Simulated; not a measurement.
# Li4S2O8, a composed functional: a self-consistent calculation at fixed positions

Program: an electronic-structure code (development build), plane waves with its own PAW datasets. The cell is a slab in vacuum. It was generated, and needn't be a real material.

## Input

Lengths are in Å, energies in eV and positions fractional. Keys for the starting density, mixing and convergence are left out.

```yaml
crystal:
  lattice:
    - [4.612144, 0.0, 0.0]
    - [-1.727363, -4.297873, 0.0]
    - [0.0, 0.0, 13.573059]
  atoms:
    - { symbol: Li, position: [0.504835, 0.500976, 0.363774] }
    - { symbol: Li, position: [0.495748, 0.500379, 0.15088] }
    - { symbol: Li, position: [0.801948, 0.197736, 0.26053] }
    - { symbol: Li, position: [0.191159, 0.807851, 0.039187] }
    - { symbol: S, position: [0.138809, 0.855067, 0.25774] }
    - { symbol: S, position: [0.862523, 0.14734, 0.043032] }
    - { symbol: O, position: [0.757373, 0.245345, 0.122798] }
    - { symbol: O, position: [0.242254, 0.755649, 0.340401] }
    - { symbol: O, position: [0.24604, 0.75174, 0.172749] }
    - { symbol: O, position: [0.761308, 0.242831, 0.387797] }
    - { symbol: O, position: [0.811006, 0.733028, 0.256773] }
    - { symbol: O, position: [0.181233, 0.263717, 0.041488] }
    - { symbol: O, position: [0.726948, 0.79984, 0.04192] }
    - { symbol: O, position: [0.262027, 0.187302, 0.255453] }
kpoints:
  mp_grid: { grid: [4, 4, 1], shift: [0.0, 0.0, 0.0] }
magnetization:
  spin_polarized: false
scf:
  occupations: { method: fermi_dirac }
  lower_state_search: "off"
hamiltonian:
  pseudopotentials: { kind: paw }
  xc: { exchange: r2scan, correlation: pbe }
basis:
  ecutwfc: 500
```

## Result

- Free energy: -7178.6315 eV per cell, -512.7594 eV per atom (its zero depends on the PAW datasets)
- Energy extrapolated to zero smearing: -7178.5039 eV per cell
- Valence electrons: 72
- k-points at the start of the run: 10
- Spin: not polarised

Electrons near each atom are the smooth valence density's integral over a sphere (radii in Å: Li 1.40, S 1.32, O 0.95). The spheres may overlap, only waves up to 11 Å⁻¹ are summed, and the values aren't ionic charges.

| Atom | Electrons |
|---|---|
| Li 1 | 3.16 |
| Li 2 | 3.67 |
| Li 3 | 3.88 |
| Li 4 | 3.12 |
| S 5 | 11.93 |
| S 6 | 10.31 |
| O 7 | 6.25 |
| O 8 | 6.16 |
| O 9 | 6.19 |
| O 10 | 5.38 |
| O 11 | 6.17 |
| O 12 | 6.16 |
| O 13 | 5.97 |
| O 14 | 6.13 |

Long-wave Fourier components of the smooth valence density, as its integral over the cell times exp(-iG·r), in electrons:

| h k l | d, Å | Re | Im |
|---|---|---|---|
| 0 0 1 | 13.573 | 17.8 | -48.5 |
| 0 0 2 | 6.787 | -8.17 | -7.27 |
| 0 0 3 | 4.524 | 12.9 | -5.71 |
| 0 1 0 | 4.298 | 4.73 | -0.12 |
| 1 0 0 | 4.279 | 5.74 | 0.35 |
| 0 1 1 | 4.097 | 6.35 | -3.54 |
| 0 1 -1 | 4.097 | 0.77 | 1.15 |
| 1 0 1 | 4.081 | 1.24 | -1.78 |
| 1 0 -1 | 4.081 | 6.54 | 4.08 |
| 1 -1 0 | 3.829 | -2.69 | 0.41 |
| 1 -1 1 | 3.686 | 2.15 | 10.2 |
| 1 -1 -1 | 3.686 | 11.2 | 2.71 |
| 0 1 2 | 3.631 | -0.62 | -8.73 |
| 0 1 -2 | 3.631 | 1.10 | -6.07 |

This state isn't known to be the ground state.
